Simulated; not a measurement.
# Ge6Y3Ru6, a composed functional: a self-consistent calculation at fixed positions

Program: an electronic-structure code (development build), plane waves with its own PAW datasets. The cell is a slab in vacuum. It was generated, and needn't be a real material.

## Input

Lengths are in Å, energies in eV and positions fractional. Keys for the starting density, mixing and convergence are left out.

```yaml
crystal:
  lattice:
    - [4.38987, 0.0, 0.0]
    - [2.05653, -5.458959, 0.0]
    - [0.0, 0.0, 23.1031]
  atoms:
    - { symbol: Ge, position: [0.705868, 0.604023, 0.085611] }
    - { symbol: Ge, position: [0.841908, 0.278046, 0.241212] }
    - { symbol: Ge, position: [0.931293, 0.003681, 0.405654] }
    - { symbol: Ge, position: [0.522542, 0.014349, 0.128329] }
    - { symbol: Ge, position: [0.65556, 0.730857, 0.288645] }
    - { symbol: Ge, position: [0.702189, 0.452898, 0.452649] }
    - { symbol: "Y", position: [0.973637, 0.973986, 0.016123] }
    - { symbol: "Y", position: [0.183148, 0.688071, 0.191785] }
    - { symbol: "Y", position: [0.303547, 0.377334, 0.360694] }
    - { symbol: Ru, position: [0.875871, 0.241388, 0.137518] }
    - { symbol: Ru, position: [0.073628, 0.917182, 0.312295] }
    - { symbol: Ru, position: [0.142765, 0.653598, 0.477027] }
    - { symbol: Ru, position: [0.314394, 0.423986, 0.063445] }
    - { symbol: Ru, position: [0.476812, 0.117027, 0.245413] }
    - { symbol: Ru, position: [0.562345, 0.819249, 0.386993] }
kpoints:
  mp_grid: { grid: [5, 4, 1], shift: [0.5, 0.5, 0.0] }
magnetization:
  spin_polarized: false
scf:
  occupations: { method: fermi_dirac }
  lower_state_search: "off"
hamiltonian:
  pseudopotentials: { kind: paw }
  xc: { exchange: r2scan, correlation: pbe }
basis:
  ecutwfc: 500
```

## Result

- Free energy: -72731.9022 eV per cell, -4848.7935 eV per atom (its zero depends on the PAW datasets)
- Energy extrapolated to zero smearing: -72731.7291 eV per cell
- Valence electrons: 213
- k-points at the start of the run: 10
- Spin: not polarised

Electrons near each atom are the smooth valence density's integral over a sphere (radii in Å: Ge 1.40, Y 1.40, Ru 1.40). The spheres may overlap, only waves up to 11 Å⁻¹ are summed, and the values aren't ionic charges.

| Atom | Electrons |
|---|---|
| Ge 1 | 13.41 |
| Ge 2 | 13.65 |
| Ge 3 | 13.56 |
| Ge 4 | 13.21 |
| Ge 5 | 13.57 |
| Ge 6 | 13.12 |
| Y 7 | 8.63 |
| Y 8 | 8.74 |
| Y 9 | 8.76 |
| Ru 10 | 15.33 |
| Ru 11 | 15.50 |
| Ru 12 | 14.98 |
| Ru 13 | 15.04 |
| Ru 14 | 15.48 |
| Ru 15 | 15.40 |

Long-wave Fourier components of the smooth valence density, as its integral over the cell times exp(-iG·r), in electrons:

| h k l | d, Å | Re | Im |
|---|---|---|---|
| 0 0 1 | 23.103 | -6.57 | -137 |
| 0 0 2 | 11.552 | -3.57 | 3.96 |
| 0 0 3 | 7.701 | -0.84 | -45.2 |
| 0 0 4 | 5.776 | -4.93 | -4.93 |
| 0 1 0 | 5.459 | 6.73 | 7.03 |
| 0 1 1 | 5.313 | -1.17 | -40.7 |
| 0 1 -1 | 5.313 | 1.75 | -7.73 |
| 0 1 2 | 4.936 | -54.6 | 26.4 |
| 0 1 -2 | 4.936 | -2.42 | -1.34 |
| 0 0 5 | 4.621 | -16.8 | -31.2 |
| 0 1 3 | 4.454 | 28.1 | 31.6 |
| 0 1 -3 | 4.454 | 9.95 | -2.42 |
| 1 0 0 | 4.108 | -1.37 | 20.1 |
| 1 0 1 | 4.045 | 10.2 | 7.31 |

This state isn't known to be the ground state.
